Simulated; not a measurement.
# O6Sr2CuS, PBE +U: a self-consistent calculation at fixed positions

Program: an electronic-structure code (development build), plane waves with its own PAW datasets. The cell is a known structure type with other elements put in, at an estimated volume. It was generated, and needn't be a real material.

## Input

Lengths are in Å, energies in eV and positions fractional. Keys for the starting density, mixing and convergence are left out.

```yaml
crystal:
  lattice:
    - [0.0, 5.32176002, 0.0]
    - [5.32176002, 0.0, 0.0]
    - [2.66088051, 2.66088051, -4.14820565]
  atoms:
    - { symbol: O, position: [0.206, 0.297, 0.0] }
    - { symbol: O, position: [0.297, 0.794, 0.0] }
    - { symbol: O, position: [0.794, 0.703, 0.0] }
    - { symbol: O, position: [0.703, 0.206, 0.0] }
    - { symbol: O, position: [0.28, 0.28, 0.44] }
    - { symbol: O, position: [0.72, 0.72, 0.56] }
    - { symbol: Sr, position: [0.75, 0.25, 0.5] }
    - { symbol: Sr, position: [0.25, 0.75, 0.5] }
    - { symbol: Cu, position: [0.0, 0.0, 0.0] }
    - { symbol: S, position: [0.5, 0.5, 0.0] }
kpoints:
  mp_grid: { grid: [4, 4, 4], shift: [0.0, 0.0, 0.0] }
magnetization:
  spin_polarized: true
scf:
  occupations: { method: fermi_dirac }
hamiltonian:
  pseudopotentials: { kind: paw }
  xc: pbe
  hubbard:
    projectors: all-electron-ortho-atomic
    sites:
      - { species: Cu, l: d, u_eff: 3.13 }
      - { species: O, l: p, u_eff: 1.31 }
      - { species: S, l: p, u_eff: 0.0 }
    v: [{ species: [Cu, S], l: [d, p], v: 1.48, r_cut: 4.516 }]
basis:
  ecutwfc: 420
```

## Result

- Free energy: -18016.8970 eV per cell, -1801.6897 eV per atom (its zero depends on the PAW datasets)
- Energy extrapolated to zero smearing: -18016.8889 eV per cell
- Valence electrons: 81
- k-points at the start of the run: 14
- Spin: collinear
- Total spin moment of the cell: about 0.9 μB

Electrons near each atom are the smooth valence density's integral over a sphere (radii in Å: O 0.95, Sr 1.40, Cu 1.40, S 1.32). The spheres may overlap, only waves up to 11 Å⁻¹ are summed, and the values aren't ionic charges. The spin moments are the program's own, from other spheres that don't overlap.

| Atom | Electrons | Spin moment, μB |
|---|---|---|
| O 1 | 5.66 | 0.06 |
| O 2 | 5.66 | 0.06 |
| O 3 | 5.66 | 0.06 |
| O 4 | 5.66 | 0.06 |
| O 5 | 5.65 | 0.04 |
| O 6 | 5.65 | 0.04 |
| Sr 7 | 8.06 | 0.00 |
| Sr 8 | 8.06 | 0.00 |
| Cu 9 | 19.17 | 0.56 |
| S 10 | 6.09 | 0.02 |

Long-wave Fourier components of the smooth valence density, as its integral over the cell times exp(-iG·r), in electrons:

| h k l | d, Å | Re | Im |
|---|---|---|---|
| 0 1 1 | 4.479 | 10.6 | 0.00 |
| 1 0 1 | 4.479 | 10.6 | 0.00 |
| 0 1 0 | 4.479 | 10.6 | 0.00 |
| 1 0 0 | 4.479 | 10.6 | 0.00 |
| 0 0 1 | 4.148 | 18.0 | 0.00 |
| 1 -1 0 | 3.763 | 15.4 | 0.00 |
| 1 1 1 | 3.763 | 15.4 | 0.00 |
| 1 1 2 | 2.787 | 14.9 | 0.00 |
| 1 -1 1 | 2.787 | 14.9 | 0.00 |
| 1 -1 -1 | 2.787 | 14.9 | 0.00 |
| 1 1 0 | 2.787 | 14.9 | 0.00 |
| 0 2 1 | 2.661 | 17.7 | 0.00 |
| 2 0 1 | 2.661 | 17.7 | 0.00 |
| 0 1 2 | 2.454 | 15.6 | 0.00 |

This state isn't known to be the ground state.
